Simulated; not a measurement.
# In2Al4Se8Br2, r2SCAN: a self-consistent calculation at fixed positions

Program: an electronic-structure code (development build), plane waves with its own PAW datasets. The cell is a known structure type with other elements put in, then strained and with its atoms displaced. It was generated, and needn't be a real material.

## Input

Lengths are in Å, energies in eV and positions fractional. Keys for the starting density, mixing and convergence are left out.

```yaml
crystal:
  lattice:
    - [0.007531, 3.872628, 0.020497]
    - [10.137401, -1.91677, 0.017623]
    - [-4.667629, 1.873447, -10.330386]
  atoms:
    - { symbol: In, position: [0.464454, 0.140391, 0.422041] }
    - { symbol: In, position: [0.663714, 0.868969, 0.551292] }
    - { symbol: Al, position: [0.055614, 0.291667, 0.208423] }
    - { symbol: Al, position: [0.985391, 0.671663, 0.788599] }
    - { symbol: Al, position: [0.350252, 0.666819, 0.088334] }
    - { symbol: Al, position: [0.734971, 0.289994, 0.910762] }
    - { symbol: Se, position: [0.249721, 0.0695, 0.630099] }
    - { symbol: Se, position: [0.778851, 0.901133, 0.360433] }
    - { symbol: Se, position: [0.673003, 0.51628, 0.158957] }
    - { symbol: Se, position: [0.29409, 0.480505, 0.854466] }
    - { symbol: Se, position: [0.531237, 0.173796, 0.247175] }
    - { symbol: Se, position: [0.497396, 0.866561, 0.797983] }
    - { symbol: Se, position: [0.043426, 0.175685, 0.991587] }
    - { symbol: Se, position: [0.904002, 0.870182, 0.032831] }
    - { symbol: Br, position: [0.948222, 0.334707, 0.551906] }
    - { symbol: Br, position: [0.14418, 0.675043, 0.472548] }
kpoints:
  mp_grid: { grid: [5, 2, 2], shift: [0.0, 0.0, 0.0] }
magnetization:
  spin_polarized: false
scf:
  occupations: { method: cold, width: 0.0326 }
  lower_state_search: "off"
hamiltonian:
  pseudopotentials: { kind: paw }
  xc: r2scan
basis:
  ecutwfc: 500
```

## Result

- Free energy: -62799.9453 eV per cell, -3924.9966 eV per atom (its zero depends on the PAW datasets)
- Energy extrapolated to zero smearing: -62799.9454 eV per cell
- Valence electrons: 180
- k-points at the start of the run: 12
- Spin: not polarised

Electrons near each atom are the smooth valence density's integral over a sphere (radii in Å: In 1.40, Al 1.40, Se 1.40, Br 1.40). The spheres may overlap, only waves up to 11 Å⁻¹ are summed, and the values aren't ionic charges.

| Atom | Electrons |
|---|---|
| In 1 | 11.71 |
| In 2 | 11.62 |
| Al 3 | 2.14 |
| Al 4 | 1.63 |
| Al 5 | 1.61 |
| Al 6 | 1.70 |
| Se 7 | 15.03 |
| Se 8 | 15.16 |
| Se 9 | 14.96 |
| Se 10 | 14.93 |
| Se 11 | 15.52 |
| Se 12 | 14.91 |
| Se 13 | 15.21 |
| Se 14 | 14.81 |
| Br 15 | 6.15 |
| Br 16 | 6.18 |

Long-wave Fourier components of the smooth valence density, as its integral over the cell times exp(-iG·r), in electrons:

| h k l | d, Å | Re | Im |
|---|---|---|---|
| 0 0 1 | 10.327 | 3.32 | -5.22 |
| 0 1 0 | 9.230 | 36.6 | -3.19 |
| 0 1 -1 | 8.972 | -11.8 | -2.55 |
| 0 1 1 | 5.793 | -35.1 | -1.20 |
| 0 1 -2 | 5.602 | 16.8 | -0.04 |
| 0 0 2 | 5.164 | 10.5 | 4.74 |
| 0 2 -1 | 5.067 | 20.0 | -4.91 |
| 0 2 0 | 4.615 | 9.62 | 7.59 |
| 0 2 -2 | 4.486 | -2.38 | 8.03 |
| 0 1 2 | 3.874 | 7.52 | 2.97 |
| 1 0 0 | 3.792 | -15.2 | 8.52 |
| 1 -1 1 | 3.779 | -5.63 | 4.71 |
| 0 1 -3 | 3.778 | 19.5 | -6.63 |
| 0 2 1 | 3.683 | -13.1 | 11.8 |

This state isn't known to be the ground state.
